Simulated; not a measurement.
# Rb2NaVCl6, r2SCAN: a self-consistent calculation at fixed positions

Program: an electronic-structure code (development build), plane waves with its own PAW datasets. The cell is a known structure type with other elements put in, at an estimated volume. It was generated, and needn't be a real material.

## Input

Lengths are in Å, energies in eV and positions fractional. Keys for the starting density, mixing and convergence are left out.

```yaml
crystal:
  lattice:
    - [0.0, 5.226808, 5.226808]
    - [5.226808, 0.0, 5.226808]
    - [5.226808, 5.226808, 0.0]
  atoms:
    - { symbol: Rb, position: [0.25, 0.25, 0.25] }
    - { symbol: Rb, position: [0.75, 0.75, 0.75] }
    - { symbol: Na, position: [0.5, 0.5, 0.5] }
    - { symbol: V, position: [0.0, 0.0, 0.0] }
    - { symbol: Cl, position: [0.23135, 0.76865, 0.76865] }
    - { symbol: Cl, position: [0.76865, 0.23135, 0.76865] }
    - { symbol: Cl, position: [0.76865, 0.23135, 0.23135] }
    - { symbol: Cl, position: [0.23135, 0.76865, 0.23135] }
    - { symbol: Cl, position: [0.76865, 0.76865, 0.23135] }
    - { symbol: Cl, position: [0.23135, 0.23135, 0.76865] }
kpoints:
  mp_grid: { grid: [3, 3, 3], shift: [0.0, 0.0, 0.0] }
magnetization:
  spin_polarized: false
scf:
  occupations: { method: fermi_dirac }
  lower_state_search: "off"
hamiltonian:
  pseudopotentials: { kind: paw }
  xc: r2scan
total_charge: -1
basis:
  ecutwfc: 500
```

## Result

- Free energy: -17476.6415 eV per cell, -1747.6641 eV per atom (its zero depends on the PAW datasets)
- Energy extrapolated to zero smearing: -17476.4484 eV per cell
- Valence electrons: 83
- k-points at the start of the run: 4
- Spin: not polarised

Electrons near each atom are the smooth valence density's integral over a sphere (radii in Å: Rb 1.40, Na 1.40, V 1.40, Cl 1.28). The spheres may overlap, only waves up to 11 Å⁻¹ are summed, and the values aren't ionic charges.

| Atom | Electrons |
|---|---|
| Rb 1 | 7.44 |
| Rb 2 | 7.44 |
| Na 3 | 8.25 |
| V 4 | 12.18 |
| Cl 5 | 6.29 |
| Cl 6 | 6.29 |
| Cl 7 | 6.29 |
| Cl 8 | 6.29 |
| Cl 9 | 6.29 |
| Cl 10 | 6.29 |

Long-wave Fourier components of the smooth valence density, as its integral over the cell times exp(-iG·r), in electrons:

| h k l | d, Å | Re | Im |
|---|---|---|---|
| 0 0 1 | 6.035 | 7.51 | 0.00 |
| 0 1 0 | 6.035 | 7.51 | 0.00 |
| 1 0 0 | 6.035 | 7.51 | 0.00 |
| 1 1 1 | 6.035 | 7.51 | 0.00 |
| 0 1 1 | 5.227 | 17.2 | 0.00 |
| 1 0 1 | 5.227 | 17.2 | 0.00 |
| 1 1 0 | 5.227 | 17.2 | 0.00 |
| 1 1 2 | 3.696 | 18.3 | 0.00 |
| 1 -1 0 | 3.696 | 18.3 | 0.00 |
| 0 1 -1 | 3.696 | 18.3 | 0.00 |
| 1 0 -1 | 3.696 | 18.3 | 0.00 |
| 1 2 1 | 3.696 | 18.3 | 0.00 |
| 2 1 1 | 3.696 | 18.3 | 0.00 |
| 0 2 1 | 3.152 | 1.02 | 0.00 |

This state isn't known to be the ground state.
